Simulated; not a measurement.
# F12Na2Tl2, PBEsol: a self-consistent calculation at fixed positions

Program: an electronic-structure code (development build), plane waves with its own PAW datasets. The cell is a known structure type with other elements put in, at an estimated volume. It was generated, and needn't be a real material.

## Input

Lengths are in Å, energies in eV and positions fractional. Keys for the starting density, mixing and convergence are left out.

```yaml
crystal:
  lattice:
    - [5.124188, 0.0, 0.0]
    - [0.0, 5.124188, 0.0]
    - [0.0, 0.0, 9.941716]
  atoms:
    - { symbol: F, position: [0.28, 0.13, 0.11] }
    - { symbol: F, position: [0.13, 0.72, 0.89] }
    - { symbol: F, position: [0.72, 0.87, 0.11] }
    - { symbol: F, position: [0.87, 0.28, 0.89] }
    - { symbol: F, position: [0.72, 0.13, 0.61] }
    - { symbol: F, position: [0.87, 0.72, 0.39] }
    - { symbol: F, position: [0.28, 0.87, 0.61] }
    - { symbol: F, position: [0.13, 0.28, 0.39] }
    - { symbol: F, position: [0.29, 0.71, 0.25] }
    - { symbol: F, position: [0.71, 0.71, 0.75] }
    - { symbol: F, position: [0.71, 0.29, 0.25] }
    - { symbol: F, position: [0.29, 0.29, 0.75] }
    - { symbol: Na, position: [0.5, 0.5, 0.0] }
    - { symbol: Na, position: [0.5, 0.5, 0.5] }
    - { symbol: Tl, position: [0.0, 0.0, 0.25] }
    - { symbol: Tl, position: [0.0, 0.0, 0.75] }
kpoints:
  mp_grid: { grid: [4, 4, 2], shift: [0.0, 0.0, 0.5] }
magnetization:
  spin_polarized: false
scf:
  occupations: { method: fermi_dirac, width: 0.0196 }
  lower_state_search: "off"
hamiltonian:
  pseudopotentials: { kind: paw }
  xc: pbesol
basis:
  ecutwfc: 420
```

## Result

- Free energy: -35135.2557 eV per cell, -2195.9535 eV per atom (its zero depends on the PAW datasets)
- Energy extrapolated to zero smearing: -35135.2112 eV per cell
- Valence electrons: 128
- k-points at the start of the run: 6
- Spin: not polarised

Electrons near each atom are the smooth valence density's integral over a sphere (radii in Å: F 0.96, Na 1.40, Tl 1.40). The spheres may overlap, only waves up to 11 Å⁻¹ are summed, and the values aren't ionic charges.

| Atom | Electrons |
|---|---|
| F 1 | 6.56 |
| F 2 | 6.56 |
| F 3 | 6.56 |
| F 4 | 6.56 |
| F 5 | 6.56 |
| F 6 | 6.56 |
| F 7 | 6.56 |
| F 8 | 6.56 |
| F 9 | 6.54 |
| F 10 | 6.54 |
| F 11 | 6.54 |
| F 12 | 6.54 |
| Na 13 | 8.14 |
| Na 14 | 8.14 |
| Tl 15 | 11.44 |
| Tl 16 | 11.44 |

Long-wave Fourier components of the smooth valence density, as its integral over the cell times exp(-iG·r), in electrons:

| h k l | d, Å | Re | Im |
|---|---|---|---|
| 0 1 0 | 5.124 | 10.7 | 0.00 |
| 1 0 0 | 5.124 | 10.7 | 0.00 |
| 0 0 2 | 4.971 | -20.1 | 0.00 |
| 1 1 0 | 3.623 | 25.6 | 0.00 |
| 1 -1 0 | 3.623 | 25.6 | 0.00 |
| 0 1 2 | 3.568 | -21.9 | -20.2 |
| 0 1 -2 | 3.568 | -21.9 | 20.2 |
| 1 0 2 | 3.568 | -21.9 | 20.2 |
| 1 0 -2 | 3.568 | -21.9 | -20.2 |
| 1 1 1 | 3.404 | 0.00 | -0.51 |
| 1 1 -1 | 3.404 | 0.00 | 0.51 |
| 1 -1 1 | 3.404 | 0.00 | 0.51 |
| 1 -1 -1 | 3.404 | 0.00 | -0.51 |
| 1 1 2 | 2.928 | -2.39 | 0.00 |

This state isn't known to be the ground state.
